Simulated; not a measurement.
# BeTe, a composed functional: a self-consistent calculation at fixed positions

Program: an electronic-structure code (development build), plane waves with its own PAW datasets. The cell is a known structure type with other elements put in, at an estimated volume. It was generated, and needn't be a real material.

## Input

Lengths are in Å, energies in eV and positions fractional. Keys for the starting density, mixing and convergence are left out.

```yaml
crystal:
  lattice:
    - [0.0, 2.726186, 2.726186]
    - [2.726186, 0.0, 2.726186]
    - [2.726186, 2.726186, 0.0]
  atoms:
    - { symbol: Be, position: [0.0, 0.0, 0.0] }
    - { symbol: Te, position: [0.5, 0.5, 0.5] }
kpoints:
  mp_grid: { grid: [3, 3, 3], shift: [0, 0, 0] }
magnetization:
  spin_polarized: false
scf:
  occupations: { method: gaussian, width: 0.2797 }
hamiltonian:
  pseudopotentials: { kind: paw }
  xc:
    exchange: pbe
    correlation: pbe
    exx: { coeff: 0.28, omega: 0.311 }
basis:
  ecutwfc: 420
```

## Result

The hybrid ran on the mesh above. Its free energy and density were then corrected to a 6×6×6 mesh, by adding the change that a PBE run showed between the two meshes.

- Free energy: -7077.4541 eV per cell, -3538.7271 eV per atom (its zero depends on the PAW datasets)
- Valence electrons: 18
- k-points at the start of the run: 4
- Spin: not polarised

Electrons near each atom are the smooth valence density's integral over a sphere (radii in Å: Be 1.31, Te 1.40). The spheres may overlap, only waves up to 11 Å⁻¹ are summed, and the values aren't ionic charges.

| Atom | Electrons |
|---|---|
| Be 1 | 1.42 |
| Te 2 | 14.19 |

Long-wave Fourier components of the smooth valence density, as its integral over the cell times exp(-iG·r), in electrons:

| h k l | d, Å | Re | Im |
|---|---|---|---|
| 0 1 0 | 3.148 | -9.31 | 0.00 |
| 1 0 0 | 3.148 | -9.31 | 0.00 |
| 0 0 1 | 3.148 | -9.31 | 0.00 |
| 1 1 1 | 3.148 | -9.31 | 0.00 |
| 0 1 1 | 2.726 | 8.85 | 0.00 |
| 1 0 1 | 2.726 | 8.85 | 0.00 |
| 1 1 0 | 2.726 | 8.85 | 0.00 |
| 0 1 -1 | 1.928 | 5.62 | 0.00 |
| 1 0 -1 | 1.928 | 5.62 | 0.00 |
| 1 1 2 | 1.928 | 5.62 | 0.00 |
| 1 2 1 | 1.928 | 5.62 | 0.00 |
| 1 -1 0 | 1.928 | 5.62 | 0.00 |
| 2 1 1 | 1.928 | 5.62 | 0.00 |
| 0 2 1 | 1.644 | -4.52 | 0.00 |

This state isn't known to be the ground state.
